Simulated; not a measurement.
# AmSb, r2SCAN: a self-consistent calculation at fixed positions

Program: an electronic-structure code (development build), plane waves with its own PAW datasets. The cell matches entry 1008975 of the Crystallography Open Database, at 1.000 times its volume per atom.

## Input

Lengths are in Å, energies in eV and positions fractional. Keys for the starting density, mixing and convergence are left out.

```yaml
crystal:
  lattice:
    - [0.0, 3.12, 3.12]
    - [3.12, 0.0, 3.12]
    - [3.12, 3.12, 0.0]
  atoms:
    - { symbol: Am, position: [0.0, 0.0, 0.0] }
    - { symbol: Sb, position: [0.5, 0.5, 0.5] }
kpoints:
  mp_grid: { grid: [5, 5, 5], shift: [0.0, 0.0, 0.0] }
magnetization:
  spin_polarized: false
scf:
  occupations: { method: fermi_dirac }
  lower_state_search: standard
hamiltonian:
  pseudopotentials: { kind: paw }
  xc: r2scan
basis:
  ecutwfc: 500
```

## Result

- Free energy: -22117.3637 eV per cell, -11058.6818 eV per atom (its zero depends on the PAW datasets)
- Energy extrapolated to zero smearing: -22117.3217 eV per cell
- Valence electrons: 32
- k-points at the start of the run: 10
- Spin: not polarised

Electrons near each atom are the smooth valence density's integral over a sphere (radii in Å: Am 1.40, Sb 1.40). The spheres may overlap, only waves up to 11 Å⁻¹ are summed, and the values aren't ionic charges.

| Atom | Electrons |
|---|---|
| Am 1 | 14.29 |
| Sb 2 | 13.36 |

Long-wave Fourier components of the smooth valence density, as the integral over the cell of the density times exp(-iG·r), in electrons:

| h k l | d, Å | Re | Im |
|---|---|---|---|
| 0 0 1 | 3.603 | -0.04 | 0.00 |
| 0 1 0 | 3.603 | -0.04 | 0.00 |
| 1 0 0 | 3.603 | -0.04 | 0.00 |
| 1 1 1 | 3.603 | -0.04 | 0.00 |
| 0 1 1 | 3.120 | 18.1 | 0.00 |
| 1 0 1 | 3.120 | 18.1 | 0.00 |
| 1 1 0 | 3.120 | 18.1 | 0.00 |
| 0 1 -1 | 2.206 | 12.1 | 0.00 |
| 1 0 -1 | 2.206 | 12.1 | 0.00 |
| 1 1 2 | 2.206 | 12.1 | 0.00 |
| 1 2 1 | 2.206 | 12.1 | 0.00 |
| 1 -1 0 | 2.206 | 12.1 | 0.00 |
| 2 1 1 | 2.206 | 12.1 | 0.00 |
| 0 1 2 | 1.881 | -1.26 | 0.00 |

A later search on this cell and these settings reached a state 1.8 meV per atom lower, so the state above isn't the ground state.
